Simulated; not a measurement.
# NO2Na, PBE: a self-consistent calculation at fixed positions

Program: an electronic-structure code (development build), plane waves with its own PAW datasets. The cell matches entry 1526568 of the Crystallography Open Database, at 1.033 times its volume per atom.

## Input

Lengths are in Å, energies in eV and positions fractional. Keys for the starting density, mixing and convergence are left out.

```yaml
crystal:
  lattice:
    - [-1.840555, 2.856853, 2.71636]
    - [3.68111, 0.0, 0.0]
    - [1.840555, 2.856853, -2.71636]
  atoms:
    - { symbol: "N", position: [0.0689, 0.0, 0.0689] }
    - { symbol: O, position: [0.1462, 0.1951, 0.756] }
    - { symbol: O, position: [0.756, 0.8049, 0.1462] }
    - { symbol: Na, position: [0.5368, 0.0, 0.5368] }
kpoints:
  mp_grid: { grid: [5, 6, 5], shift: [0.5, 0.5, 0.5] }
magnetization:
  spin_polarized: false
scf:
  occupations: { method: fermi_dirac }
  lower_state_search: "off"
hamiltonian:
  pseudopotentials: { kind: paw }
  xc: pbe
basis:
  ecutwfc: 420
```

## Result

- Free energy: -3003.8791 eV per cell, -750.9698 eV per atom (its zero depends on the PAW datasets)
- Energy extrapolated to zero smearing: -3003.8791 eV per cell
- Valence electrons: 26
- k-points at the start of the run: 45
- Spin: not polarised

Electrons near each atom are the smooth valence density's integral over a sphere (radii in Å: N 1.02, O 0.95, Na 1.40). The spheres may overlap, only waves up to 11 Å⁻¹ are summed, and the values aren't ionic charges.

| Atom | Electrons |
|---|---|
| N 1 | 5.98 |
| O 2 | 5.96 |
| O 3 | 5.96 |
| Na 4 | 8.23 |

Long-wave Fourier components of the smooth valence density, as its integral over the cell times exp(-iG·r), in electrons:

| h k l | d, Å | Re | Im |
|---|---|---|---|
| 0 0 1 | 3.937 | -0.60 | 1.06 |
| 1 0 0 | 3.937 | -0.60 | 1.06 |
| 0 1 1 | 3.095 | 4.90 | 2.85 |
| 1 -1 0 | 3.095 | 4.90 | 2.85 |
| 0 1 0 | 3.047 | 12.9 | 0.00 |
| 1 -1 -1 | 3.047 | 12.9 | 0.00 |
| 1 0 1 | 2.857 | 14.4 | -0.37 |
| 1 0 -1 | 2.716 | 2.82 | 0.00 |
| 0 1 2 | 2.084 | 7.71 | -2.82 |
| 1 1 1 | 2.084 | 7.71 | -2.82 |
| 1 -1 1 | 2.084 | 7.71 | -2.82 |
| 2 -1 0 | 2.084 | 7.71 | -2.82 |
| 0 1 -1 | 2.041 | -8.07 | 1.15 |
| 1 1 0 | 2.041 | -8.07 | -1.15 |

This state isn't known to be the ground state.
